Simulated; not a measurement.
# Ni4WPt2Mn2Sb2, PBE: a self-consistent calculation at fixed positions

Program: an electronic-structure code (development build), plane waves with its own PAW datasets. The cell is a stack of two films. It was generated, and needn't be a real material.

## Input

Lengths are in Å, energies in eV and positions fractional. Keys for the starting density, mixing and convergence are left out.

```yaml
crystal:
  lattice:
    - [4.040979, -0.039527, -0.019394]
    - [-1.981402, -3.996294, -0.03164]
    - [-0.058344, 0.125754, 12.145453]
  atoms:
    - { symbol: Ni, position: [0.686226, 0.976238, 0.089906] }
    - { symbol: Ni, position: [0.749389, 0.133275, 0.282755] }
    - { symbol: Ni, position: [0.070607, 0.79396, 0.212075] }
    - { symbol: Ni, position: [0.920423, 0.541118, 0.019882] }
    - { symbol: W, position: [0.373778, 0.338136, 0.166927] }
    - { symbol: Pt, position: [0.609312, 0.277077, 0.504389] }
    - { symbol: Pt, position: [0.303789, 0.595135, 0.848234] }
    - { symbol: Mn, position: [0.979954, 0.939706, 0.452252] }
    - { symbol: Mn, position: [0.656833, 0.271044, 0.765079] }
    - { symbol: Sb, position: [0.33147, 0.614119, 0.595297] }
    - { symbol: Sb, position: [0.969482, 0.903258, 0.919166] }
kpoints:
  mp_grid: { grid: [5, 5, 2], shift: [0.0, 0.5, 0.0] }
magnetization:
  spin_polarized: false
scf:
  occupations: { method: fermi_dirac }
  lower_state_search: "off"
hamiltonian:
  pseudopotentials: { kind: paw }
  xc: pbe
basis:
  ecutwfc: 420
```

## Result

- Free energy: -79548.1844 eV per cell, -7231.6531 eV per atom (its zero depends on the PAW datasets)
- Energy extrapolated to zero smearing: -79547.8394 eV per cell
- Valence electrons: 182
- k-points at the start of the run: 26
- Spin: not polarised

Electrons near each atom are the smooth valence density's integral over a sphere (radii in Å: Ni 1.38, W 1.40, Pt 1.40, Mn 1.40, Sb 1.40). The spheres may overlap, only waves up to 11 Å⁻¹ are summed, and the values aren't ionic charges.

| Atom | Electrons |
|---|---|
| Ni 1 | 17.87 |
| Ni 2 | 17.58 |
| Ni 3 | 17.84 |
| Ni 4 | 18.33 |
| W 5 | 12.26 |
| Pt 6 | 17.09 |
| Pt 7 | 17.21 |
| Mn 8 | 14.33 |
| Mn 9 | 14.13 |
| Sb 10 | 13.12 |
| Sb 11 | 13.82 |

Long-wave Fourier components of the smooth valence density, as its integral over the cell times exp(-iG·r), in electrons:

| h k l | d, Å | Re | Im |
|---|---|---|---|
| 0 0 1 | 12.143 | 20.4 | -17.7 |
| 0 0 2 | 6.072 | 7.16 | -7.11 |
| 0 0 3 | 4.048 | -32.6 | 8.54 |
| 0 1 0 | 4.015 | 6.59 | 1.62 |
| 0 1 -1 | 3.835 | -4.33 | 48.7 |
| 0 1 1 | 3.789 | -7.36 | -10.7 |
| 1 0 0 | 3.638 | 10.4 | 23.0 |
| 1 -1 0 | 3.581 | -19.0 | -5.92 |
| 1 0 -1 | 3.502 | 1.23 | 21.9 |
| 1 0 1 | 3.468 | 31.5 | -12.5 |
| 1 -1 1 | 3.436 | -11.3 | 1.56 |
| 1 -1 -1 | 3.434 | 0.73 | 5.60 |
| 0 1 -2 | 3.381 | -6.16 | 4.81 |
| 0 1 2 | 3.318 | -3.42 | 16.8 |

This state isn't known to be the ground state.
